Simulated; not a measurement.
# K4Ge2As4, PBEsol: a self-consistent calculation at fixed positions

Program: an electronic-structure code (development build), plane waves with its own PAW datasets. The cell is a known structure type with other elements put in, at an estimated volume, with no exact symmetry. It was generated, and needn't be a real material.

## Input

Lengths are in Å, energies in eV and positions fractional. Keys for the starting density, mixing and convergence are left out.

```yaml
crystal:
  lattice:
    - [-0.13283684, 0.04153292, 6.37913886]
    - [6.54906472, -3.54581344, 3.03245588]
    - [6.61403974, 3.41746597, -3.30210562]
  atoms:
    - { symbol: K, position: [0.343267, 0.018936, 0.699656] }
    - { symbol: K, position: [0.667729, 0.98349, 0.318703] }
    - { symbol: K, position: [0.160382, 0.686849, 0.021413] }
    - { symbol: K, position: [0.832916, 0.302502, 0.974689] }
    - { symbol: Ge, position: [0.245615, 0.514217, 0.493794] }
    - { symbol: Ge, position: [0.75181, 0.487646, 0.498849] }
    - { symbol: As, position: [0.340503, 0.77208, 0.43851] }
    - { symbol: As, position: [0.689812, 0.214605, 0.577545] }
    - { symbol: As, position: [0.180632, 0.433199, 0.780592] }
    - { symbol: As, position: [0.837677, 0.558502, 0.235549] }
kpoints:
  mp_grid: { grid: [4, 3, 3], shift: [0.5, 0.5, 0.5] }
magnetization:
  spin_polarized: false
scf:
  occupations: { method: fermi_dirac }
  lower_state_search: "off"
hamiltonian:
  pseudopotentials: { kind: paw }
  xc: pbesol
basis:
  ecutwfc: 420
```

## Result

- Free energy: -33826.7154 eV per cell, -3382.6715 eV per atom (its zero depends on the PAW datasets)
- Energy extrapolated to zero smearing: -33826.7125 eV per cell
- Valence electrons: 124
- k-points at the start of the run: 18
- Spin: not polarised

Electrons near each atom are the smooth valence density's integral over a sphere (radii in Å: K 1.40, Ge 1.40, As 1.40). The spheres may overlap, only waves up to 11 Å⁻¹ are summed, and the values aren't ionic charges.

| Atom | Electrons |
|---|---|
| K 1 | 7.82 |
| K 2 | 7.84 |
| K 3 | 7.83 |
| K 4 | 7.83 |
| Ge 5 | 13.17 |
| Ge 6 | 13.21 |
| As 7 | 14.16 |
| As 8 | 14.16 |
| As 9 | 14.10 |
| As 10 | 14.17 |

Long-wave Fourier components of the smooth valence density, as its integral over the cell times exp(-iG·r), in electrons:

| h k l | d, Å | Re | Im |
|---|---|---|---|
| 0 1 1 | 6.576 | 31.9 | 0.30 |
| 0 1 0 | 6.231 | -35.7 | -0.62 |
| 0 0 1 | 6.133 | -36.4 | 0.99 |
| 1 0 -1 | 5.831 | -0.03 | -0.93 |
| 1 1 0 | 5.646 | 2.08 | 0.41 |
| 1 0 0 | 4.743 | 0.81 | 0.80 |
| 1 1 -1 | 4.686 | -0.67 | 0.48 |
| 1 -1 -1 | 3.929 | 22.1 | -2.27 |
| 1 0 -2 | 3.848 | -18.7 | 0.11 |
| 1 2 0 | 3.785 | 16.3 | -0.91 |
| 1 1 1 | 3.770 | -20.2 | 3.13 |
| 0 2 1 | 3.748 | -23.6 | -0.16 |
| 0 1 2 | 3.685 | -23.2 | -0.61 |
| 1 -1 -2 | 3.684 | -1.52 | 1.89 |

This state isn't known to be the ground state.
